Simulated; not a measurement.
# Cu2S2O6Ni, PBE: a self-consistent calculation at fixed positions

Program: an electronic-structure code (development build), plane waves with its own PAW datasets. The cell is a crystal's, with a point defect. It was generated, and needn't be a real material.

## Input

Lengths are in Å, energies in eV and positions fractional. Keys for the starting density, mixing and convergence are left out.

```yaml
crystal:
  lattice:
    - [4.162617, 0.05655, -0.032043]
    - [0.066944, 5.017755, -0.109656]
    - [-1.698835, -0.148928, 5.928009]
  atoms:
    - { symbol: Cu, position: [0.705184, 0.243312, 0.2799] }
    - { symbol: Cu, position: [0.358269, 0.729194, 0.711944] }
    - { symbol: S, position: [0.083584, 0.783366, 0.181778] }
    - { symbol: S, position: [0.896028, 0.284306, 0.827659] }
    - { symbol: O, position: [0.768846, 0.733726, 0.162193] }
    - { symbol: O, position: [0.218108, 0.265131, 0.848542] }
    - { symbol: O, position: [0.215292, 0.489498, 0.31616] }
    - { symbol: O, position: [0.818396, 0.012979, 0.681732] }
    - { symbol: O, position: [0.791246, 0.529489, 0.664182] }
    - { symbol: O, position: [0.152676, 0.9896, 0.340719] }
    - { symbol: Ni, position: [0.168417, 0.209519, 0.583086] }
kpoints:
  mp_grid: { grid: [5, 4, 3], shift: [0.0, 0.0, 0.0] }
magnetization:
  spin_polarized: false
scf:
  occupations: { method: gaussian, width: 0.0392 }
  lower_state_search: "off"
hamiltonian:
  pseudopotentials: { kind: paw }
  xc: pbe
total_charge: 1
basis:
  ecutwfc: 420
```

## Result

- Free energy: -24290.2173 eV per cell, -2208.2016 eV per atom (its zero depends on the PAW datasets)
- Energy extrapolated to zero smearing: -24290.2104 eV per cell
- Valence electrons: 103
- k-points at the start of the run: 31
- Spin: not polarised

Electrons near each atom are the smooth valence density's integral over a sphere (radii in Å: Cu 1.40, S 1.32, O 0.95, Ni 1.38). The spheres may overlap, only waves up to 11 Å⁻¹ are summed, and the values aren't ionic charges.

| Atom | Electrons |
|---|---|
| Cu 1 | 18.00 |
| Cu 2 | 17.96 |
| S 3 | 9.50 |
| S 4 | 9.03 |
| O 5 | 6.16 |
| O 6 | 6.41 |
| O 7 | 5.59 |
| O 8 | 5.75 |
| O 9 | 5.73 |
| O 10 | 6.18 |
| Ni 11 | 19.18 |

Long-wave Fourier components of the smooth valence density, as its integral over the cell times exp(-iG·r), in electrons:

| h k l | d, Å | Re | Im |
|---|---|---|---|
| 0 0 1 | 5.911 | -21.8 | 7.67 |
| 0 1 0 | 5.013 | 1.38 | -14.9 |
| 1 0 0 | 3.992 | 7.56 | -9.17 |
| 0 1 -1 | 3.907 | 6.29 | 12.3 |
| 1 0 -1 | 3.851 | -25.4 | 13.2 |
| 0 1 1 | 3.745 | -13.7 | 9.60 |
| 1 1 0 | 3.144 | 12.3 | -12.9 |
| 1 1 -1 | 3.117 | -23.5 | 17.0 |
| 1 -1 0 | 3.102 | -2.33 | 10.6 |
| 1 -1 -1 | 2.994 | 15.5 | -13.3 |
| 0 0 2 | 2.955 | -35.1 | -12.5 |
| 1 0 1 | 2.945 | 17.7 | 8.08 |
| 1 0 -2 | 2.780 | 10.3 | -7.29 |
| 0 1 -2 | 2.595 | -8.17 | -5.00 |

This state isn't known to be the ground state.
